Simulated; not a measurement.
# Mg2Na2Sb2, a composed functional: a self-consistent calculation at fixed positions

Program: an electronic-structure code (development build), plane waves with its own PAW datasets. The cell is strained, with displaced atoms. It was generated, and needn't be a real material.

## Input

Lengths are in Å, energies in eV and positions fractional. Keys for the starting density, mixing and convergence are left out.

```yaml
crystal:
  lattice:
    - [4.607762, 0.021972, -0.076809]
    - [0.021972, 4.84292, -0.022649]
    - [-0.126116, -0.037188, 7.73161]
  atoms:
    - { symbol: Mg, position: [0.994136, 0.961057, 0.998361] }
    - { symbol: Mg, position: [0.490792, 0.499303, 0.971083] }
    - { symbol: Na, position: [0.474219, 0.010333, 0.680108] }
    - { symbol: Na, position: [0.987893, 0.497119, 0.308633] }
    - { symbol: Sb, position: [0.508111, 0.016988, 0.21582] }
    - { symbol: Sb, position: [0.995867, 0.542085, 0.777029] }
kpoints:
  mp_grid: { grid: [4, 4, 3], shift: [0.0, 0.5, 0.0] }
magnetization:
  spin_polarized: false
scf:
  occupations: { method: methfessel_paxton, width: 0.0412 }
  lower_state_search: "off"
hamiltonian:
  pseudopotentials: { kind: paw }
  xc: { exchange: r2scan, correlation: pbesol }
basis:
  ecutwfc: 500
```

## Result

- Free energy: -19858.2448 eV per cell, -3309.7075 eV per atom (its zero depends on the PAW datasets)
- Energy extrapolated to zero smearing: -19858.2448 eV per cell
- Valence electrons: 68
- k-points at the start of the run: 24
- Spin: not polarised

Electrons near each atom are the smooth valence density's integral over a sphere (radii in Å: Mg 1.40, Na 1.40, Sb 1.40). The spheres may overlap, only waves up to 11 Å⁻¹ are summed, and the values aren't ionic charges.

| Atom | Electrons |
|---|---|
| Mg 1 | 8.94 |
| Mg 2 | 8.91 |
| Na 3 | 8.17 |
| Na 4 | 8.16 |
| Sb 5 | 13.20 |
| Sb 6 | 13.30 |

Long-wave Fourier components of the smooth valence density, as the integral over the cell of the density times exp(-iG·r), in electrons:

| h k l | d, Å | Re | Im |
|---|---|---|---|
| 0 0 1 | 7.728 | 17.0 | 1.62 |
| 0 1 0 | 4.843 | 0.08 | 3.27 |
| 1 0 0 | 4.606 | 0.12 | 0.10 |
| 0 1 -1 | 4.121 | 3.76 | 11.8 |
| 0 1 1 | 4.087 | -3.81 | -6.93 |
| 1 0 -1 | 4.015 | -1.86 | -6.69 |
| 1 0 1 | 3.900 | 2.03 | 7.01 |
| 0 0 2 | 3.864 | -14.8 | 1.32 |
| 1 1 0 | 3.353 | -18.4 | 5.05 |
| 1 -1 0 | 3.322 | -17.9 | -6.41 |
| 1 1 -1 | 3.110 | 16.5 | 2.04 |
| 1 -1 -1 | 3.072 | 12.7 | -2.84 |
| 1 1 1 | 3.042 | 14.7 | 5.18 |
| 0 1 -2 | 3.034 | 2.53 | 19.4 |

This state isn't known to be the ground state.
